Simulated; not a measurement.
# Tb2V2O8, PBE: a self-consistent calculation at fixed positions

Program: an electronic-structure code (development build), plane waves with its own PAW datasets. The cell matches entry 1521406 of the Crystallography Open Database, at 0.985 times its volume per atom.

## Input

Lengths are in Å, energies in eV and positions fractional. Keys for the starting density, mixing and convergence are left out.

```yaml
crystal:
  lattice:
    - [0.0, 4.988523, 3.141342]
    - [0.0, -4.988523, 3.141342]
    - [5.092979, 0.0, -3.141342]
  atoms:
    - { symbol: Tb, position: [0.875, 0.625, 0.25] }
    - { symbol: Tb, position: [0.125, 0.375, 0.75] }
    - { symbol: V, position: [0.375, 0.125, 0.25] }
    - { symbol: V, position: [0.625, 0.875, 0.75] }
    - { symbol: O, position: [0.1987, 0.1349, 0.4324] }
    - { symbol: O, position: [0.2025, 0.7663, 0.0676] }
    - { symbol: O, position: [0.7337, 0.2975, 0.4324] }
    - { symbol: O, position: [0.3651, 0.3013, 0.0676] }
    - { symbol: O, position: [0.8013, 0.8651, 0.5676] }
    - { symbol: O, position: [0.7975, 0.2337, 0.9324] }
    - { symbol: O, position: [0.2663, 0.7025, 0.5676] }
    - { symbol: O, position: [0.6349, 0.6987, 0.9324] }
kpoints:
  mp_grid: { grid: [4, 4, 4], shift: [0.5, 0.5, 0.5] }
magnetization:
  spin_polarized: false
scf:
  occupations: { method: fermi_dirac }
  lower_state_search: "off"
hamiltonian:
  pseudopotentials: { kind: paw }
  xc: pbe
basis:
  ecutwfc: 420
```

## Result

- Free energy: -30256.0448 eV per cell, -2521.3371 eV per atom (its zero depends on the PAW datasets)
- Energy extrapolated to zero smearing: -30255.2034 eV per cell
- Valence electrons: 112
- k-points at the start of the run: 15
- Spin: not polarised

Electrons near each atom are the smooth valence density's integral over a sphere (radii in Å: Tb 1.40, V 1.40, O 0.95). The spheres may overlap, only waves up to 11 Å⁻¹ are summed, and the values aren't ionic charges.

| Atom | Electrons |
|---|---|
| Tb 1 | 16.87 |
| Tb 2 | 16.87 |
| V 3 | 14.86 |
| V 4 | 14.86 |
| O 5 | 5.74 |
| O 6 | 5.74 |
| O 7 | 5.74 |
| O 8 | 5.74 |
| O 9 | 5.74 |
| O 10 | 5.74 |
| O 11 | 5.74 |
| O 12 | 5.74 |

Long-wave Fourier components of the smooth valence density, as its integral over the cell times exp(-iG·r), in electrons:

| h k l | d, Å | Re | Im |
|---|---|---|---|
| 0 1 0 | 4.713 | -4.80 | 0.00 |
| 1 0 0 | 4.713 | 4.80 | 0.00 |
| 1 0 -1 | 4.713 | -4.80 | 0.00 |
| 0 1 -1 | 4.713 | -4.80 | 0.00 |
| 1 -1 1 | 3.564 | -50.4 | 0.00 |
| 1 -1 -1 | 3.564 | 50.4 | 0.00 |
| 0 1 1 | 2.861 | -5.98 | 0.00 |
| 0 1 -2 | 2.861 | -5.98 | 0.00 |
| 1 0 1 | 2.861 | -5.98 | 0.00 |
| 1 0 -2 | 2.861 | 5.98 | 0.00 |
| 1 -2 0 | 2.824 | 5.31 | 0.00 |
| 2 -1 0 | 2.824 | -5.31 | 0.00 |
| 1 -2 1 | 2.824 | -5.31 | 0.00 |
| 2 -1 -1 | 2.824 | -5.31 | 0.00 |

This state isn't known to be the ground state.
